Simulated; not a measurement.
# Pd4Sb4Te4, r2SCAN: a self-consistent calculation at fixed positions

Program: an electronic-structure code (development build), plane waves with its own PAW datasets. The cell is strained, with displaced atoms. It was generated, and needn't be a real material.

## Input

Lengths are in Å, energies in eV and positions fractional. Keys for the starting density, mixing and convergence are left out.

```yaml
crystal:
  lattice:
    - [6.706999, 0.045666, 0.120175]
    - [0.045666, 6.090892, 0.263536]
    - [0.120175, 0.263536, 6.625691]
  atoms:
    - { symbol: Pd, position: [0.929517, 0.028592, 0.020263] }
    - { symbol: Pd, position: [0.464719, 0.047906, 0.498133] }
    - { symbol: Pd, position: [0.488207, 0.482897, 0.028252] }
    - { symbol: Pd, position: [0.043342, 0.482106, 0.480642] }
    - { symbol: Sb, position: [0.608323, 0.651624, 0.654184] }
    - { symbol: Sb, position: [0.863662, 0.415604, 0.052441] }
    - { symbol: Sb, position: [0.129018, 0.884004, 0.372928] }
    - { symbol: Sb, position: [0.405466, 0.147969, 0.848222] }
    - { symbol: Te, position: [0.36564, 0.43624, 0.401301] }
    - { symbol: Te, position: [0.120665, 0.661117, 0.84272] }
    - { symbol: Te, position: [0.926305, 0.151882, 0.63549] }
    - { symbol: Te, position: [0.618647, 0.883589, 0.135556] }
kpoints:
  mp_grid: { grid: [3, 3, 3], shift: [0.5, 0.5, 0.0] }
magnetization:
  spin_polarized: false
scf:
  occupations: { method: methfessel_paxton, width: 0.0452 }
  lower_state_search: "off"
hamiltonian:
  pseudopotentials: { kind: paw }
  xc: r2scan
basis:
  ecutwfc: 500
```

## Result

- Free energy: -81916.8815 eV per cell, -6826.4068 eV per atom (its zero depends on the PAW datasets)
- Energy extrapolated to zero smearing: -81916.8813 eV per cell
- Valence electrons: 196
- k-points at the start of the run: 14
- Spin: not polarised

Electrons near each atom are the smooth valence density's integral over a sphere (radii in Å: Pd 1.40, Sb 1.40, Te 1.40). The spheres may overlap, only waves up to 11 Å⁻¹ are summed, and the values aren't ionic charges.

| Atom | Electrons |
|---|---|
| Pd 1 | 17.70 |
| Pd 2 | 17.57 |
| Pd 3 | 17.59 |
| Pd 4 | 17.93 |
| Sb 5 | 13.08 |
| Sb 6 | 13.29 |
| Sb 7 | 13.16 |
| Sb 8 | 13.20 |
| Te 9 | 14.57 |
| Te 10 | 14.21 |
| Te 11 | 14.36 |
| Te 12 | 14.30 |

Long-wave Fourier components of the smooth valence density, as its integral over the cell times exp(-iG·r), in electrons:

| h k l | d, Å | Re | Im |
|---|---|---|---|
| 1 0 0 | 6.703 | -2.05 | -5.23 |
| 0 0 1 | 6.605 | -0.55 | 4.28 |
| 0 1 0 | 6.075 | -3.73 | -4.71 |
| 1 0 1 | 4.790 | -1.38 | 27.2 |
| 0 1 1 | 4.668 | 4.53 | 1.15 |
| 1 0 -1 | 4.624 | -1.61 | 20.1 |
| 1 1 0 | 4.529 | 2.16 | 8.08 |
| 1 -1 0 | 4.475 | 0.18 | 9.18 |
| 0 1 -1 | 4.298 | -4.83 | 2.73 |
| 1 1 1 | 3.893 | 27.5 | 0.40 |
| 1 -1 -1 | 3.771 | 12.8 | 4.28 |
| 1 -1 1 | 3.642 | 21.0 | -3.70 |
| 1 1 -1 | 3.595 | 18.6 | 4.49 |
| 2 0 0 | 3.352 | 52.7 | 7.83 |

This state isn't known to be the ground state.
